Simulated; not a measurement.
# SrSe, a composed functional: a self-consistent calculation at fixed positions

Program: an electronic-structure code (development build), plane waves with its own PAW datasets. The cell matches entry 9008729 of the Crystallography Open Database, at 1.004 times its volume per atom.

## Input

Lengths are in Å, energies in eV and positions fractional. Keys for the starting density, mixing and convergence are left out.

```yaml
crystal:
  lattice:
    - [0.0, 3.119349, 3.119349]
    - [3.119349, 0.0, 3.119349]
    - [3.119349, 3.119349, 0.0]
  atoms:
    - { symbol: Sr, position: [0.0, 0.0, 0.0] }
    - { symbol: Se, position: [0.5, 0.5, 0.5] }
kpoints:
  mp_grid: { grid: [5, 5, 5], shift: [0.0, 0.0, 0.0] }
magnetization:
  spin_polarized: false
scf:
  occupations: { method: cold, width: 0.0419 }
  lower_state_search: "off"
hamiltonian:
  pseudopotentials: { kind: paw }
  xc: { exchange: r2scan, correlation: pbe }
basis:
  ecutwfc: 500
```

## Result

- Free energy: -9037.2822 eV per cell, -4518.6411 eV per atom (its zero depends on the PAW datasets)
- Energy extrapolated to zero smearing: -9037.2822 eV per cell
- Valence electrons: 26
- k-points at the start of the run: 10
- Spin: not polarised

Electrons near each atom are the smooth valence density's integral over a sphere (radii in Å: Sr 1.40, Se 1.40). The spheres may overlap, only waves up to 11 Å⁻¹ are summed, and the values aren't ionic charges.

| Atom | Electrons |
|---|---|
| Sr 1 | 8.02 |
| Se 2 | 15.17 |

Long-wave Fourier components of the smooth valence density, as its integral over the cell times exp(-iG·r), in electrons:

| h k l | d, Å | Re | Im |
|---|---|---|---|
| 0 0 1 | 3.602 | -6.66 | 0.00 |
| 0 1 0 | 3.602 | -6.66 | 0.00 |
| 1 0 0 | 3.602 | -6.66 | 0.00 |
| 1 1 1 | 3.602 | -6.66 | 0.00 |
| 0 1 1 | 3.119 | 16.1 | 0.00 |
| 1 0 1 | 3.119 | 16.1 | 0.00 |
| 1 1 0 | 3.119 | 16.1 | 0.00 |
| 0 1 -1 | 2.206 | 11.4 | 0.00 |
| 1 0 -1 | 2.206 | 11.4 | 0.00 |
| 1 1 2 | 2.206 | 11.4 | 0.00 |
| 1 2 1 | 2.206 | 11.4 | 0.00 |
| 1 -1 0 | 2.206 | 11.4 | 0.00 |
| 2 1 1 | 2.206 | 11.4 | 0.00 |
| 0 1 2 | 1.881 | -5.21 | 0.00 |

This state isn't known to be the ground state.
